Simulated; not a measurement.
# Ge3Rh3Er3, PBE: a self-consistent calculation at fixed positions

Program: an electronic-structure code (development build), plane waves with its own PAW datasets. The cell is a slab in vacuum. It was generated, and needn't be a real material.

## Input

Lengths are in Å, energies in eV and positions fractional. Keys for the starting density, mixing and convergence are left out.

```yaml
crystal:
  lattice:
    - [7.361654, 0.0, 0.0]
    - [-0.019754, 3.525545, 0.0]
    - [0.0, 0.0, 14.989947]
  atoms:
    - { symbol: Ge, position: [0.945796, 0.474128, 0.06116] }
    - { symbol: Ge, position: [0.430677, 0.496705, 0.251695] }
    - { symbol: Ge, position: [0.817977, 0.556569, 0.367877] }
    - { symbol: Rh, position: [0.047764, 0.498968, 0.224221] }
    - { symbol: Rh, position: [0.565014, 0.477873, 0.082542] }
    - { symbol: Er, position: [0.770028, 0.02408, 0.192451] }
    - { symbol: Er, position: [0.263334, 0.994318, 0.109644] }
    - { symbol: Er, position: [0.173201, 0.060426, 0.366239] }
    - { symbol: Rh, position: [0.557838, 0.022409, 0.37332] }
kpoints:
  mp_grid: { grid: [3, 5, 1], shift: [0.5, 0.5, 0.0] }
magnetization:
  spin_polarized: false
scf:
  occupations: { method: fermi_dirac }
  lower_state_search: "off"
hamiltonian:
  pseudopotentials: { kind: paw }
  xc: pbe
basis:
  ecutwfc: 420
```

## Result

- Free energy: -68353.9002 eV per cell, -7594.8778 eV per atom (its zero depends on the PAW datasets)
- Energy extrapolated to zero smearing: -68353.0475 eV per cell
- Valence electrons: 159
- k-points at the start of the run: 8
- Spin: not polarised

Electrons near each atom are the smooth valence density's integral over a sphere (radii in Å: Ge 1.40, Rh 1.40, Er 1.40). The spheres may overlap, only waves up to 11 Å⁻¹ are summed, and the values aren't ionic charges.

| Atom | Electrons |
|---|---|
| Ge 1 | 12.82 |
| Ge 2 | 12.91 |
| Ge 3 | 12.83 |
| Rh 4 | 16.39 |
| Rh 5 | 16.12 |
| Er 6 | 20.21 |
| Er 7 | 20.09 |
| Er 8 | 20.07 |
| Rh 9 | 16.13 |

Long-wave Fourier components of the smooth valence density, as its integral over the cell times exp(-iG·r), in electrons:

| h k l | d, Å | Re | Im |
|---|---|---|---|
| 0 0 1 | 14.990 | 18.7 | -115 |
| 0 0 2 | 7.495 | -25.7 | -11.8 |
| 1 0 0 | 7.362 | 1.98 | 0.10 |
| 1 0 1 | 6.608 | 1.45 | -1.91 |
| 1 0 -1 | 6.608 | 1.46 | 2.48 |
| 1 0 2 | 5.252 | -3.09 | -2.56 |
| 1 0 -2 | 5.252 | -4.71 | -0.47 |
| 0 0 3 | 4.997 | 8.58 | -35.9 |
| 1 0 3 | 4.134 | -7.62 | 2.14 |
| 1 0 -3 | 4.134 | 3.59 | -11.3 |
| 0 0 4 | 3.748 | -37.7 | -10.7 |
| 2 0 0 | 3.681 | -4.85 | -7.82 |
| 2 0 1 | 3.575 | -1.82 | 15.8 |
| 2 0 -1 | 3.575 | 8.01 | 3.63 |

This state isn't known to be the ground state.
